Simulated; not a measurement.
# Fe2O4H2, r2SCAN with spin-orbit coupling: a self-consistent calculation at fixed positions

Program: an electronic-structure code (development build), plane waves with its own PAW datasets. The cell is strained, with displaced atoms. It was generated, and needn't be a real material.

## Input

Lengths are in Å, energies in eV and positions fractional. Keys for the starting density, mixing and convergence are left out.

```yaml
crystal:
  lattice:
    - [3.164708, 0.018601, -0.003695]
    - [1.544394, -6.459876, -0.005804]
    - [0.004665, -0.002448, -3.967654]
  atoms:
    - { symbol: Fe, position: [0.659422, 0.629571, 0.748359], spin: 4, spin_axis: [0.00118, -0.00062, -1.0] }
    - { symbol: Fe, position: [0.323801, 0.365999, 0.243003], spin: -4, spin_axis: [0.00118, -0.00062, -1.0] }
    - { symbol: O, position: [0.290315, 0.435347, 0.72359] }
    - { symbol: O, position: [0.711076, 0.562242, 0.200036] }
    - { symbol: O, position: [0.077834, 0.844706, 0.696413] }
    - { symbol: O, position: [0.947539, 0.151207, 0.215193] }
    - { symbol: H, position: [0.999314, 0.988725, 0.602503] }
    - { symbol: H, position: [0.00372, 0.001884, 0.085213] }
kpoints:
  mp_grid: { grid: [6, 3, 5], shift: [0.5, 0.5, 0.5] }
magnetization:
  noncollinear: true
  spin_orbit: true
scf:
  occupations: { method: fermi_dirac }
hamiltonian:
  pseudopotentials: { kind: paw_fr }
  xc: r2scan
basis:
  ecutwfc: 500
```

## Result

- Free energy: -11275.0979 eV per cell, -1409.3872 eV per atom (its zero depends on the PAW datasets)
- Energy extrapolated to zero smearing: -11275.0957 eV per cell
- Valence electrons: 58
- k-points at the start of the run: 90
- Spin: spinor wavefunctions
- Total spin moment of the cell: about (0.0, 0.0, 0.0) μB

Electrons near each atom are the smooth valence density's integral over a sphere (radii in Å: Fe 1.40, O 0.95, H 0.66). The spheres may overlap, only waves up to 11 Å⁻¹ are summed, and the values aren't ionic charges. The spin moments are the program's own, under a smooth weight round each atom that overlaps its neighbours', so an atom can show some of a neighbour's spin and they needn't add up to the total.

| Atom | Electrons | Spin moment (x, y, z), μB |
|---|---|---|
| Fe 1 | 15.75 | 0.01, 0.00, -3.96 |
| Fe 2 | 15.55 | -0.01, 0.00, 3.97 |
| O 3 | 5.77 | 0.00, 0.00, -0.04 |
| O 4 | 5.78 | 0.00, 0.00, -0.07 |
| O 5 | 5.83 | 0.00, 0.00, -0.35 |
| O 6 | 5.75 | 0.00, 0.00, 0.38 |
| H 7 | 0.95 | 0.00, 0.00, -0.10 |
| H 8 | 0.76 | 0.00, 0.00, 0.10 |

Long-wave Fourier components of the smooth valence density, as the integral over the cell of the density times exp(-iG·r), in electrons:

| h k l | d, Å | Re | Im |
|---|---|---|---|
| 0 1 0 | 6.469 | -21.9 | -0.21 |
| 0 0 1 | 3.968 | 0.62 | 0.09 |
| 0 1 1 | 3.384 | -22.6 | -2.37 |
| 0 1 -1 | 3.380 | 20.2 | -1.33 |
| 0 2 0 | 3.234 | 2.40 | 0.04 |
| 1 0 0 | 3.082 | -3.98 | -1.27 |
| 1 1 0 | 3.066 | 0.56 | -0.97 |
| 1 -1 0 | 2.566 | 27.1 | 0.51 |
| 1 2 0 | 2.537 | 23.6 | 1.55 |
| 0 2 1 | 2.509 | 7.91 | -2.42 |
| 0 2 -1 | 2.505 | -6.71 | -3.35 |
| 1 0 1 | 2.437 | -7.50 | 0.94 |
| 1 0 -1 | 2.432 | 6.35 | 3.46 |
| 1 1 1 | 2.429 | 6.75 | -1.05 |

This state isn't known to be the ground state.
